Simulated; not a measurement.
# P4C2Si2, a composed functional: a self-consistent calculation at fixed positions

Program: an electronic-structure code (development build), plane waves with its own PAW datasets. The cell is a known structure type with other elements put in, at an estimated volume, with no exact symmetry. It was generated, and needn't be a real material.

## Input

Lengths are in Å, energies in eV and positions fractional. Keys for the starting density, mixing and convergence are left out.

```yaml
crystal:
  lattice:
    - [0.0674088, 5.55536572, -0.04974734]
    - [5.53911288, 0.0674088, -0.00808165]
    - [2.81039049, 2.85527829, -4.95035876]
  atoms:
    - { symbol: P, position: [0.436894, 0.42036, 0.659666] }
    - { symbol: P, position: [0.642026, 0.083402, 0.243165] }
    - { symbol: P, position: [0.870264, 0.907794, 0.737044] }
    - { symbol: P, position: [0.178981, 0.598555, 0.25689] }
    - { symbol: C, position: [0.535416, 0.526689, 0.963646] }
    - { symbol: C, position: [0.264937, 0.749948, 0.488563] }
    - { symbol: Si, position: [0.989388, 0.991836, 0.99098] }
    - { symbol: Si, position: [0.788177, 0.234762, 0.509304] }
kpoints:
  mp_grid: { grid: [4, 4, 4], shift: [0.0, 0.0, 0.5] }
magnetization:
  spin_polarized: false
scf:
  occupations: { method: fermi_dirac, width: 0.0719 }
  lower_state_search: "off"
hamiltonian:
  pseudopotentials: { kind: paw }
  xc: { exchange: b88, correlation: none }
basis:
  ecutwfc: 420
```

## Result

- Free energy: -4701.4303 eV per cell, -587.6788 eV per atom (its zero depends on the PAW datasets)
- Energy extrapolated to zero smearing: -4701.4096 eV per cell
- Valence electrons: 36
- k-points at the start of the run: 32
- Spin: not polarised

Electrons near each atom are the smooth valence density's integral over a sphere (radii in Å: P 1.39, C 1.06, Si 1.40). The spheres may overlap, only waves up to 11 Å⁻¹ are summed, and the values aren't ionic charges.

| Atom | Electrons |
|---|---|
| P 1 | 4.44 |
| P 2 | 4.52 |
| P 3 | 4.88 |
| P 4 | 4.40 |
| C 5 | 3.23 |
| C 6 | 3.35 |
| Si 7 | 3.50 |
| Si 8 | 3.90 |

Long-wave Fourier components of the smooth valence density, as its integral over the cell times exp(-iG·r), in electrons:

| h k l | d, Å | Re | Im |
|---|---|---|---|
| 0 0 1 | 4.921 | -2.16 | 0.31 |
| 1 0 1 | 4.874 | -1.94 | 2.26 |
| 0 1 1 | 4.832 | 0.67 | -0.09 |
| 0 1 0 | 4.821 | -0.45 | 1.89 |
| 1 0 0 | 4.800 | -1.90 | 0.80 |
| 1 1 1 | 3.970 | -0.17 | 0.86 |
| 1 -1 0 | 3.875 | 0.55 | 3.31 |
| 1 1 2 | 3.112 | 7.74 | -7.07 |
| 1 1 0 | 3.068 | 8.27 | 5.87 |
| 1 -1 1 | 3.060 | 6.75 | 6.62 |
| 1 -1 -1 | 3.029 | 4.22 | -7.73 |
| 1 0 2 | 2.847 | -1.03 | -1.09 |
| 0 1 2 | 2.826 | -2.91 | 0.79 |
| 0 1 -1 | 2.819 | -0.59 | -0.28 |

This state isn't known to be the ground state.
